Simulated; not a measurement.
# Sr2Cu2O4, PBE: a self-consistent calculation at fixed positions

Program: an electronic-structure code (development build), plane waves with its own PAW datasets. The cell is disordered. It was generated, and needn't be a real material.

## Input

Lengths are in Å, energies in eV and positions fractional. Keys for the starting density, mixing and convergence are left out.

```yaml
crystal:
  lattice:
    - [4.99491, -0.264754, -0.351623]
    - [0.158836, 4.597292, 0.752476]
    - [-0.063981, -0.79573, 5.111889]
  atoms:
    - { symbol: Sr, position: [0.458811, 0.921784, 0.44377] }
    - { symbol: Sr, position: [0.062238, 0.011664, 0.913206] }
    - { symbol: Cu, position: [0.048049, 0.49514, 0.557918] }
    - { symbol: Cu, position: [0.64025, 0.601647, 0.021489] }
    - { symbol: O, position: [0.22272, 0.513985, 0.028341] }
    - { symbol: O, position: [0.643478, 0.323626, 0.714405] }
    - { symbol: O, position: [0.943154, 0.879105, 0.360938] }
    - { symbol: O, position: [0.647782, 0.43066, 0.400173] }
kpoints:
  mp_grid: { grid: [4, 4, 4], shift: [0.5, 0.0, 0.0] }
magnetization:
  spin_polarized: false
scf:
  occupations: { method: fermi_dirac }
  lower_state_search: "off"
hamiltonian:
  pseudopotentials: { kind: paw }
  xc: pbe
basis:
  ecutwfc: 420
```

## Result

- Free energy: -22605.1344 eV per cell, -2825.6418 eV per atom (its zero depends on the PAW datasets)
- Energy extrapolated to zero smearing: -22605.1021 eV per cell
- Valence electrons: 82
- k-points at the start of the run: 32
- Spin: not polarised

Electrons near each atom are the smooth valence density's integral over a sphere (radii in Å: Sr 1.40, Cu 1.40, O 0.95). The spheres may overlap, only waves up to 11 Å⁻¹ are summed, and the values aren't ionic charges.

| Atom | Electrons |
|---|---|
| Sr 1 | 8.15 |
| Sr 2 | 8.11 |
| Cu 3 | 18.30 |
| Cu 4 | 18.41 |
| O 5 | 5.48 |
| O 6 | 5.51 |
| O 7 | 5.55 |
| O 8 | 5.53 |

Long-wave Fourier components of the smooth valence density, as its integral over the cell times exp(-iG·r), in electrons:

| h k l | d, Å | Re | Im |
|---|---|---|---|
| 0 0 1 | 5.160 | -3.46 | 1.84 |
| 1 0 0 | 4.999 | 4.72 | 8.57 |
| 0 1 0 | 4.659 | -26.1 | 9.45 |
| 1 0 -1 | 3.729 | -16.2 | -0.59 |
| 0 1 1 | 3.467 | 7.29 | 3.52 |
| 1 0 1 | 3.466 | -10.4 | 11.9 |
| 1 -1 0 | 3.459 | 2.48 | -5.18 |
| 0 1 -1 | 3.449 | -9.08 | 11.7 |
| 1 1 0 | 3.360 | -2.49 | -9.00 |
| 1 -1 -1 | 2.948 | 30.7 | 7.89 |
| 1 1 -1 | 2.876 | 16.0 | -11.9 |
| 1 -1 1 | 2.803 | 29.2 | -8.59 |
| 1 1 1 | 2.759 | 12.4 | -14.7 |
| 0 0 2 | 2.580 | 28.3 | -1.89 |

This state isn't known to be the ground state.
